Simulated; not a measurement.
# CoW2B2, PBE: a self-consistent calculation at fixed positions

Program: an electronic-structure code (development build), plane waves with its own PAW datasets. The cell is strained, with displaced atoms. It was generated, and needn't be a real material.

## Input

Lengths are in Å, energies in eV and positions fractional. Keys for the starting density, mixing and convergence are left out.

```yaml
crystal:
  lattice:
    - [-0.018967, 0.030219, 3.13319]
    - [3.524038, -2.274687, 1.52377]
    - [3.528689, 2.252497, -1.566008]
  atoms:
    - { symbol: Co, position: [0.999041, 0.995055, 0.002203] }
    - { symbol: W, position: [0.502689, 0.707053, 0.703269] }
    - { symbol: W, position: [0.492935, 0.302057, 0.292364] }
    - { symbol: B, position: [0.796728, 0.697846, 0.293438] }
    - { symbol: B, position: [0.204078, 0.299669, 0.705107] }
kpoints:
  mp_grid: { grid: [7, 5, 5], shift: [0.0, 0.0, 0.5] }
magnetization:
  spin_polarized: false
scf:
  occupations: { method: fermi_dirac, width: 0.0185 }
  lower_state_search: "off"
hamiltonian:
  pseudopotentials: { kind: paw }
  xc: pbe
basis:
  ecutwfc: 420
```

## Result

- Free energy: -26209.8564 eV per cell, -5241.9713 eV per atom (its zero depends on the PAW datasets)
- Energy extrapolated to zero smearing: -26209.8548 eV per cell
- Valence electrons: 51
- k-points at the start of the run: 88
- Spin: not polarised

Electrons near each atom are the smooth valence density's integral over a sphere (radii in Å: Co 1.39, W 1.40, B 1.15). The spheres may overlap, only waves up to 11 Å⁻¹ are summed, and the values aren't ionic charges.

| Atom | Electrons |
|---|---|
| Co 1 | 17.81 |
| W 2 | 12.84 |
| W 3 | 12.85 |
| B 4 | 3.37 |
| B 5 | 3.33 |

Long-wave Fourier components of the smooth valence density, as its integral over the cell times exp(-iG·r), in electrons:

| h k l | d, Å | Re | Im |
|---|---|---|---|
| 0 1 0 | 3.838 | 7.40 | 0.59 |
| 0 0 1 | 3.817 | 7.90 | -0.28 |
| 0 1 1 | 3.526 | 2.58 | 0.50 |
| 1 0 -1 | 2.876 | 14.0 | 0.27 |
| 1 1 0 | 2.850 | 13.4 | 0.39 |
| 1 0 0 | 2.605 | 0.09 | -0.10 |
| 1 1 -1 | 2.559 | 0.28 | 0.94 |
| 0 1 -1 | 2.278 | 19.1 | 0.05 |
| 1 -1 -1 | 2.109 | 17.4 | 0.09 |
| 0 2 1 | 2.094 | 16.0 | 0.19 |
| 0 1 2 | 2.084 | 16.0 | 0.01 |
| 1 1 1 | 2.082 | 17.3 | 0.23 |
| 1 0 -2 | 2.077 | 17.1 | 0.24 |
| 1 2 0 | 2.065 | 17.1 | 0.37 |

This state isn't known to be the ground state.
